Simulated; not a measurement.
# O8Se2Rh2, a composed functional: a self-consistent calculation at fixed positions

Program: an electronic-structure code (development build), plane waves with its own PAW datasets. The cell is a known structure type with other elements put in, at an estimated volume. It was generated, and needn't be a real material.

## Input

Lengths are in Å, energies in eV and positions fractional. Keys for the starting density, mixing and convergence are left out.

```yaml
crystal:
  lattice:
    - [2.710226, 4.058321, 0.0]
    - [2.710226, -4.058321, 0.0]
    - [0.0, 0.0, -6.367979]
  atoms:
    - { symbol: O, position: [0.718, 0.772, 0.75] }
    - { symbol: O, position: [0.282, 0.228, 0.25] }
    - { symbol: O, position: [0.772, 0.718, 0.25] }
    - { symbol: O, position: [0.228, 0.282, 0.75] }
    - { symbol: O, position: [0.243, 0.757, 0.978] }
    - { symbol: O, position: [0.757, 0.243, 0.478] }
    - { symbol: O, position: [0.757, 0.243, 0.022] }
    - { symbol: O, position: [0.243, 0.757, 0.522] }
    - { symbol: Se, position: [0.354, 0.646, 0.75] }
    - { symbol: Se, position: [0.646, 0.354, 0.25] }
    - { symbol: Rh, position: [0.0, 0.0, 0.0] }
    - { symbol: Rh, position: [0.0, 0.0, 0.5] }
kpoints:
  mp_grid: { grid: [4, 4, 3], shift: [0.5, 0.5, 0.0] }
magnetization:
  spin_polarized: false
scf:
  occupations: { method: gaussian, width: 0.1401 }
  lower_state_search: "off"
hamiltonian:
  pseudopotentials: { kind: paw }
  xc: { exchange: r2scan, correlation: pbe }
basis:
  ecutwfc: 500
```

## Result

- Free energy: -28318.6060 eV per cell, -2359.8838 eV per atom (its zero depends on the PAW datasets)
- Energy extrapolated to zero smearing: -28318.5845 eV per cell
- Valence electrons: 114
- k-points at the start of the run: 12
- Spin: not polarised

Electrons near each atom are the smooth valence density's integral over a sphere (radii in Å: O 0.95, Se 1.40, Rh 1.40). The spheres may overlap, only waves up to 11 Å⁻¹ are summed, and the values aren't ionic charges.

| Atom | Electrons |
|---|---|
| O 1 | 5.88 |
| O 2 | 5.88 |
| O 3 | 5.88 |
| O 4 | 5.88 |
| O 5 | 5.79 |
| O 6 | 5.79 |
| O 7 | 5.79 |
| O 8 | 5.79 |
| Se 9 | 17.82 |
| Se 10 | 17.82 |
| Rh 11 | 16.50 |
| Rh 12 | 16.50 |

Long-wave Fourier components of the smooth valence density, as its integral over the cell times exp(-iG·r), in electrons:

| h k l | d, Å | Re | Im |
|---|---|---|---|
| 0 1 0 | 4.508 | 11.7 | 0.00 |
| 1 0 0 | 4.508 | 11.7 | 0.00 |
| 1 -1 0 | 4.058 | 18.0 | 0.00 |
| 0 1 1 | 3.679 | -21.4 | 0.00 |
| 0 1 -1 | 3.679 | 21.4 | 0.00 |
| 1 0 1 | 3.679 | 21.4 | 0.00 |
| 1 0 -1 | 3.679 | -21.4 | 0.00 |
| 1 -1 1 | 3.422 | -27.8 | 0.00 |
| 1 -1 -1 | 3.422 | 27.8 | 0.00 |
| 0 0 2 | 3.184 | -0.04 | 0.00 |
| 1 1 0 | 2.710 | 38.9 | 0.00 |
| 0 1 2 | 2.601 | 31.7 | 0.00 |
| 0 1 -2 | 2.601 | 31.7 | 0.00 |
| 1 0 2 | 2.601 | 31.7 | 0.00 |

This state isn't known to be the ground state.
